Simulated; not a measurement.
# Lu2Si2Al, PBE0: a self-consistent calculation at fixed positions

Program: an electronic-structure code (development build), plane waves with its own PAW datasets. The cell is strained, with displaced atoms. It was generated, and needn't be a real material.

## Input

Lengths are in Å, energies in eV and positions fractional. Keys for the starting density, mixing and convergence are left out.

```yaml
crystal:
  lattice:
    - [0.028452, -0.021653, 3.97875]
    - [4.224497, -2.818782, 2.034621]
    - [4.179225, 2.793781, -1.974772]
  atoms:
    - { symbol: Lu, position: [0.521571, 0.691471, 0.724749] }
    - { symbol: Lu, position: [0.535133, 0.302193, 0.293788] }
    - { symbol: Si, position: [0.802233, 0.709264, 0.283462] }
    - { symbol: Si, position: [0.237328, 0.27033, 0.724403] }
    - { symbol: Al, position: [0.994505, 0.987893, 0.991012] }
kpoints:
  mp_grid: { grid: [3, 2, 2], shift: [0, 0, 0] }
magnetization:
  spin_polarized: false
scf:
  occupations: { method: fermi_dirac, width: 0.0272 }
hamiltonian:
  pseudopotentials: { kind: paw }
  xc: pbe0
basis:
  ecutwfc: 420
```

## Result

The hybrid ran on the mesh above. Its free energy and density were then corrected to a 6×4×4 mesh, by adding the change that a PBE run showed between the two meshes.

- Free energy: -31274.2833 eV per cell, -6254.8567 eV per atom (its zero depends on the PAW datasets)
- Valence electrons: 61
- k-points at the start of the run: 8
- Spin: not polarised

Electrons near each atom are the smooth valence density's integral over a sphere (radii in Å: Lu 1.40, Si 1.40, Al 1.40). The spheres may overlap, only waves up to 11 Å⁻¹ are summed, and the values aren't ionic charges.

| Atom | Electrons |
|---|---|
| Lu 1 | 22.95 |
| Lu 2 | 22.95 |
| Si 3 | 3.58 |
| Si 4 | 3.60 |
| Al 5 | 2.30 |

Long-wave Fourier components of the smooth valence density, as its integral over the cell times exp(-iG·r), in electrons:

| h k l | d, Å | Re | Im |
|---|---|---|---|
| 0 1 0 | 4.667 | -13.7 | -0.21 |
| 0 0 1 | 4.642 | -8.32 | 0.64 |
| 0 1 1 | 4.202 | -28.5 | 1.67 |
| 1 1 0 | 3.616 | 11.8 | -1.96 |
| 1 0 -1 | 3.576 | 4.11 | -0.46 |
| 1 1 -1 | 3.258 | -34.1 | 3.57 |
| 1 0 0 | 3.225 | -33.9 | 6.32 |
| 0 1 -1 | 2.795 | 31.2 | 2.39 |
| 1 2 0 | 2.594 | 23.3 | -3.11 |
| 1 1 1 | 2.568 | 25.2 | -5.44 |
| 1 0 -2 | 2.556 | 28.9 | -1.76 |
| 1 -1 -1 | 2.548 | 26.9 | -3.77 |
| 0 2 1 | 2.510 | 24.0 | -0.45 |
| 0 1 2 | 2.498 | 21.2 | -2.03 |

This state isn't known to be the ground state.
